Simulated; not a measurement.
# Ag2I4, PBE: a self-consistent calculation at fixed positions

Program: an electronic-structure code (development build), plane waves with its own PAW datasets. The cell is a known structure type with other elements put in, at an estimated volume. It was generated, and needn't be a real material.

## Input

Lengths are in Å, energies in eV and positions fractional. Keys for the starting density, mixing and convergence are left out.

```yaml
crystal:
  lattice:
    - [0.0, 4.54421, 4.54421]
    - [4.54421, 0.0, 4.54421]
    - [4.54421, 4.54421, 0.0]
  atoms:
    - { symbol: Ag, position: [0.0, 0.0, 0.0] }
    - { symbol: Ag, position: [0.25, 0.25, 0.25] }
    - { symbol: I, position: [0.625, 0.625, 0.625] }
    - { symbol: I, position: [0.125, 0.625, 0.625] }
    - { symbol: I, position: [0.625, 0.625, 0.125] }
    - { symbol: I, position: [0.625, 0.125, 0.625] }
kpoints:
  mp_grid: { grid: [4, 4, 4], shift: [0.0, 0.0, 0.0] }
magnetization:
  spin_polarized: false
scf:
  occupations: { method: fermi_dirac }
  lower_state_search: "off"
hamiltonian:
  pseudopotentials: { kind: paw }
  xc: pbe
basis:
  ecutwfc: 420
```

## Result

- Free energy: -45227.7499 eV per cell, -7537.9583 eV per atom (its zero depends on the PAW datasets)
- Energy extrapolated to zero smearing: -45227.6927 eV per cell
- Valence electrons: 106
- k-points at the start of the run: 8
- Spin: not polarised

Electrons near each atom are the smooth valence density's integral over a sphere (radii in Å: Ag 1.40, I 1.40). The spheres may overlap, only waves up to 11 Å⁻¹ are summed, and the values aren't ionic charges.

| Atom | Electrons |
|---|---|
| Ag 1 | 17.69 |
| Ag 2 | 17.69 |
| I 3 | 15.03 |
| I 4 | 15.03 |
| I 5 | 15.03 |
| I 6 | 15.03 |

Long-wave Fourier components of the smooth valence density, as its integral over the cell times exp(-iG·r), in electrons:

| h k l | d, Å | Re | Im |
|---|---|---|---|
| 0 0 1 | 5.247 | -3.45 | 3.45 |
| 0 1 0 | 5.247 | -3.45 | 3.45 |
| 1 0 0 | 5.247 | -3.45 | 3.45 |
| 1 1 1 | 5.247 | -3.45 | -3.45 |
| 0 1 -1 | 3.213 | 26.3 | 0.00 |
| 1 0 -1 | 3.213 | 26.3 | 0.00 |
| 1 1 2 | 3.213 | 26.3 | 0.00 |
| 1 2 1 | 3.213 | 26.3 | 0.00 |
| 1 -1 0 | 3.213 | 26.3 | 0.00 |
| 2 1 1 | 3.213 | 26.3 | 0.00 |
| 0 1 2 | 2.740 | 25.0 | 25.0 |
| 0 2 1 | 2.740 | 25.0 | 25.0 |
| 1 0 2 | 2.740 | 25.0 | 25.0 |
| 1 2 2 | 2.740 | 25.0 | -25.0 |

This state isn't known to be the ground state.
